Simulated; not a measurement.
# Si8Tm4, PBE: a self-consistent calculation at fixed positions

Program: an electronic-structure code (development build), plane waves with its own PAW datasets. The cell is strained, with displaced atoms. It was generated, and needn't be a real material.

## Input

Lengths are in Å, energies in eV and positions fractional. Keys for the starting density, mixing and convergence are left out.

```yaml
crystal:
  lattice:
    - [7.369625, -0.041889, -0.00604]
    - [-3.72109, 6.400453, 0.012436]
    - [-0.00326, 0.005869, 3.981047]
  atoms:
    - { symbol: Si, position: [0.163791, 0.319322, 0.495591] }
    - { symbol: Si, position: [0.161444, 0.835436, 0.519208] }
    - { symbol: Si, position: [0.666543, 0.321183, 0.502531] }
    - { symbol: Si, position: [0.66077, 0.823673, 0.505613] }
    - { symbol: Si, position: [0.338124, 0.160727, 0.494376] }
    - { symbol: Si, position: [0.340245, 0.677096, 0.508416] }
    - { symbol: Si, position: [0.817372, 0.157025, 0.48309] }
    - { symbol: Si, position: [0.831882, 0.657159, 0.489547] }
    - { symbol: Tm, position: [0.993994, 0.99488, 0.000131] }
    - { symbol: Tm, position: [0.006982, 0.497976, 0.98757] }
    - { symbol: Tm, position: [0.500796, 0.007286, 0.986143] }
    - { symbol: Tm, position: [0.50887, 0.517931, 0.016966] }
kpoints:
  mp_grid: { grid: [3, 3, 5], shift: [0.5, 0.0, 0.0] }
magnetization:
  spin_polarized: false
scf:
  occupations: { method: fermi_dirac }
  lower_state_search: "off"
hamiltonian:
  pseudopotentials: { kind: paw }
  xc: pbe
basis:
  ecutwfc: 420
```

## Result

- Free energy: -56734.2388 eV per cell, -4727.8532 eV per atom (its zero depends on the PAW datasets)
- Energy extrapolated to zero smearing: -56733.7128 eV per cell
- Valence electrons: 124
- k-points at the start of the run: 23
- Spin: not polarised

Electrons near each atom are the smooth valence density's integral over a sphere (radii in Å: Si 1.40, Tm 1.40). The spheres may overlap, only waves up to 11 Å⁻¹ are summed, and the values aren't ionic charges.

| Atom | Electrons |
|---|---|
| Si 1 | 4.01 |
| Si 2 | 4.25 |
| Si 3 | 4.34 |
| Si 4 | 4.30 |
| Si 5 | 4.26 |
| Si 6 | 4.15 |
| Si 7 | 4.27 |
| Si 8 | 4.20 |
| Tm 9 | 21.17 |
| Tm 10 | 21.15 |
| Tm 11 | 21.23 |
| Tm 12 | 21.17 |

Long-wave Fourier components of the smooth valence density, as its integral over the cell times exp(-iG·r), in electrons:

| h k l | d, Å | Re | Im |
|---|---|---|---|
| 1 -1 0 | 6.413 | -0.30 | 1.27 |
| 0 1 0 | 6.379 | 0.72 | 1.79 |
| 1 0 0 | 6.350 | -0.48 | 1.44 |
| 0 0 1 | 3.981 | 56.6 | 1.04 |
| 1 -2 0 | 3.702 | 0.26 | -6.28 |
| 2 -1 0 | 3.685 | 0.09 | 2.52 |
| 1 1 0 | 3.665 | -0.28 | -0.53 |
| 1 -1 -1 | 3.387 | 0.00 | 6.28 |
| 0 1 1 | 3.382 | -0.25 | 3.43 |
| 1 -1 1 | 3.378 | 0.39 | -3.24 |
| 1 0 1 | 3.373 | 0.83 | 2.29 |
| 0 1 -1 | 3.373 | -0.04 | -0.51 |
| 1 0 -1 | 3.373 | -0.10 | -0.79 |
| 2 -2 0 | 3.207 | 60.1 | 1.79 |

This state isn't known to be the ground state.
